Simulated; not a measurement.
# Zn2GaAuSe4, PBE: a self-consistent calculation at fixed positions

Program: an electronic-structure code (development build), plane waves with its own PAW datasets. The cell is a known structure type with other elements put in, at an estimated volume. It was generated, and needn't be a real material.

## Input

Lengths are in Å, energies in eV and positions fractional. Keys for the starting density, mixing and convergence are left out.

```yaml
crystal:
  lattice:
    - [0.0, 5.601216, 0.0]
    - [5.601216, 0.0, 0.0]
    - [2.800608, 2.800608, -5.529198]
  atoms:
    - { symbol: Zn, position: [0.75, 0.25, 0.5] }
    - { symbol: Zn, position: [0.25, 0.75, 0.5] }
    - { symbol: Ga, position: [0.0, 0.0, 0.0] }
    - { symbol: Au, position: [0.5, 0.5, 0.0] }
    - { symbol: Se, position: [0.62745, 0.62745, 0.25288] }
    - { symbol: Se, position: [0.37255, 0.88033, 0.74712] }
    - { symbol: Se, position: [0.11967, 0.11967, 0.25288] }
    - { symbol: Se, position: [0.88033, 0.37255, 0.74712] }
kpoints:
  mp_grid: { grid: [4, 4, 3], shift: [0.0, 0.0, 0.5] }
magnetization:
  spin_polarized: false
scf:
  occupations: { method: cold, width: 0.1635 }
  lower_state_search: "off"
hamiltonian:
  pseudopotentials: { kind: paw }
  xc: pbe
basis:
  ecutwfc: 420
```

## Result

- Free energy: -45450.1595 eV per cell, -5681.2699 eV per atom (its zero depends on the PAW datasets)
- Energy extrapolated to zero smearing: -45450.1595 eV per cell
- Valence electrons: 120
- k-points at the start of the run: 17
- Spin: not polarised

Electrons near each atom are the smooth valence density's integral over a sphere (radii in Å: Zn 1.40, Ga 1.40, Au 1.40, Se 1.40). The spheres may overlap, only waves up to 11 Å⁻¹ are summed, and the values aren't ionic charges.

| Atom | Electrons |
|---|---|
| Zn 1 | 11.42 |
| Zn 2 | 11.42 |
| Ga 3 | 12.17 |
| Au 4 | 18.06 |
| Se 5 | 15.23 |
| Se 6 | 15.23 |
| Se 7 | 15.23 |
| Se 8 | 15.23 |

Long-wave Fourier components of the smooth valence density, as its integral over the cell times exp(-iG·r), in electrons:

| h k l | d, Å | Re | Im |
|---|---|---|---|
| 0 0 1 | 5.529 | 5.53 | 0.00 |
| 0 1 0 | 4.997 | -3.78 | 0.00 |
| 0 1 1 | 4.997 | -3.78 | 0.00 |
| 1 0 0 | 4.997 | -3.78 | 0.00 |
| 1 0 1 | 4.997 | -3.78 | 0.00 |
| 1 1 1 | 3.961 | 5.42 | 0.00 |
| 1 -1 0 | 3.961 | 5.42 | 0.00 |
| 1 1 0 | 3.220 | 39.2 | -45.5 |
| 1 1 2 | 3.220 | 39.2 | 45.5 |
| 1 -1 1 | 3.220 | 39.2 | -45.5 |
| 1 -1 -1 | 3.220 | 39.2 | 45.5 |
| 0 1 2 | 3.079 | -3.68 | 0.00 |
| 0 1 -1 | 3.079 | -3.68 | 0.00 |
| 1 0 2 | 3.079 | -3.68 | 0.00 |

This state isn't known to be the ground state.
